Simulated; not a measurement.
# Na2Fe2F6, PBE: a self-consistent calculation at fixed positions

Program: an electronic-structure code (development build), plane waves with its own PAW datasets. The cell is strained, with displaced atoms. It was generated, and needn't be a real material.

## Input

Lengths are in Å, energies in eV and positions fractional. Keys for the starting density, mixing and convergence are left out.

```yaml
crystal:
  lattice:
    - [3.149893, 0.006207, -0.057643]
    - [1.564849, -5.236902, 0.130516]
    - [0.137024, 0.232833, -7.763042]
  atoms:
    - { symbol: Na, position: [0.705275, 0.552861, 0.756691] }
    - { symbol: Na, position: [0.271363, 0.475162, 0.240569] }
    - { symbol: Fe, position: [0.024331, 0.984413, 0.981] }
    - { symbol: Fe, position: [0.027043, 0.99886, 0.484238] }
    - { symbol: F, position: [0.154537, 0.789664, 0.76756] }
    - { symbol: F, position: [0.894867, 0.195754, 0.245099] }
    - { symbol: F, position: [0.601093, 0.755203, 0.056586] }
    - { symbol: F, position: [0.266677, 0.303598, 0.553864] }
    - { symbol: F, position: [0.326314, 0.28878, 0.931884] }
    - { symbol: F, position: [0.62351, 0.699979, 0.461495] }
kpoints:
  mp_grid: { grid: [6, 4, 3], shift: [0.5, 0.0, 0.0] }
magnetization:
  spin_polarized: false
scf:
  occupations: { method: fermi_dirac }
  lower_state_search: "off"
hamiltonian:
  pseudopotentials: { kind: paw }
  xc: pbe
basis:
  ecutwfc: 420
```

## Result

- Free energy: -16783.9888 eV per cell, -1678.3989 eV per atom (its zero depends on the PAW datasets)
- Energy extrapolated to zero smearing: -16783.8301 eV per cell
- Valence electrons: 92
- k-points at the start of the run: 36
- Spin: not polarised

Electrons near each atom are the smooth valence density's integral over a sphere (radii in Å: Na 1.40, Fe 1.40, F 0.96). The spheres may overlap, only waves up to 11 Å⁻¹ are summed, and the values aren't ionic charges.

| Atom | Electrons |
|---|---|
| Na 1 | 8.80 |
| Na 2 | 8.39 |
| Fe 3 | 15.43 |
| Fe 4 | 15.02 |
| F 5 | 6.75 |
| F 6 | 6.68 |
| F 7 | 6.67 |
| F 8 | 6.64 |
| F 9 | 6.64 |
| F 10 | 6.64 |

Long-wave Fourier components of the smooth valence density, as its integral over the cell times exp(-iG·r), in electrons:

| h k l | d, Å | Re | Im |
|---|---|---|---|
| 0 0 1 | 7.749 | 1.29 | 1.37 |
| 0 1 0 | 5.233 | 10.8 | 3.13 |
| 0 1 -1 | 4.463 | 9.80 | 2.82 |
| 0 1 1 | 4.220 | -5.55 | 0.86 |
| 0 0 2 | 3.874 | 17.0 | 5.90 |
| 0 1 -2 | 3.208 | 29.1 | -3.43 |
| 0 1 2 | 3.028 | 28.0 | 5.81 |
| 1 0 0 | 3.017 | 15.6 | -8.34 |
| 1 1 0 | 3.013 | 16.8 | -6.83 |
| 1 0 1 | 2.862 | -1.02 | -0.99 |
| 1 1 1 | 2.824 | 4.33 | 2.17 |
| 1 1 -1 | 2.792 | -2.50 | 4.18 |
| 1 0 -1 | 2.763 | -2.24 | 0.41 |
| 0 2 0 | 2.616 | 5.81 | 2.42 |

This state isn't known to be the ground state.
